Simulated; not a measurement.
# Mo2B4, a composed functional: a self-consistent calculation at fixed positions

Program: an electronic-structure code (development build), plane waves with its own PAW datasets. The cell is disordered. It was generated, and needn't be a real material.

## Input

Lengths are in Å, energies in eV and positions fractional. Keys for the starting density, mixing and convergence are left out.

```yaml
crystal:
  lattice:
    - [3.717763, 0.333971, -0.114201]
    - [0.745903, 4.553303, -1.095519]
    - [-0.290745, 0.089246, 3.328086]
  atoms:
    - { symbol: Mo, position: [0.331819, 0.10505, 0.864323] }
    - { symbol: Mo, position: [0.528276, 0.506853, 0.619784] }
    - { symbol: B, position: [0.278508, 0.826493, 0.258229] }
    - { symbol: B, position: [0.905558, 0.137608, 0.277005] }
    - { symbol: B, position: [0.947815, 0.708014, 0.473127] }
    - { symbol: B, position: [0.854956, 0.79439, 0.988433] }
kpoints:
  mp_grid: { grid: [5, 4, 6], shift: [0.5, 0.0, 0.5] }
magnetization:
  spin_polarized: false
scf:
  occupations: { method: fermi_dirac }
  lower_state_search: "off"
hamiltonian:
  pseudopotentials: { kind: paw }
  xc: { exchange: pbe, correlation: pbe }
basis:
  ecutwfc: 420
```

## Result

- Free energy: -10532.5689 eV per cell, -1755.4282 eV per atom (its zero depends on the PAW datasets)
- Energy extrapolated to zero smearing: -10532.5276 eV per cell
- Valence electrons: 40
- k-points at the start of the run: 60
- Spin: not polarised

Electrons near each atom are the smooth valence density's integral over a sphere (radii in Å: Mo 1.40, B 1.15). The spheres may overlap, only waves up to 11 Å⁻¹ are summed, and the values aren't ionic charges.

| Atom | Electrons |
|---|---|
| Mo 1 | 13.25 |
| Mo 2 | 13.37 |
| B 3 | 3.69 |
| B 4 | 3.33 |
| B 5 | 3.39 |
| B 6 | 3.65 |

Long-wave Fourier components of the smooth valence density, as the integral over the cell of the density times exp(-iG·r), in electrons:

| h k l | d, Å | Re | Im |
|---|---|---|---|
| 0 1 0 | 4.502 | 0.18 | -1.62 |
| 1 0 0 | 3.609 | -9.66 | -5.10 |
| 0 0 1 | 3.255 | -0.94 | 8.74 |
| 1 1 0 | 3.201 | 1.41 | -3.96 |
| 0 1 -1 | 2.925 | 6.54 | -1.08 |
| 1 1 -1 | 2.546 | -10.7 | 1.52 |
| 1 -1 0 | 2.543 | 7.30 | -7.84 |
| 1 0 -1 | 2.498 | -0.82 | 3.41 |
| 0 1 1 | 2.421 | 10.7 | -4.00 |
| 1 0 1 | 2.344 | 4.49 | -10.2 |
| 0 2 0 | 2.251 | 4.74 | -5.81 |
| 1 2 0 | 2.146 | -9.72 | 1.41 |
| 1 1 1 | 2.086 | -4.82 | -1.57 |
| 1 -1 1 | 2.072 | 1.87 | 1.90 |

This state isn't known to be the ground state.
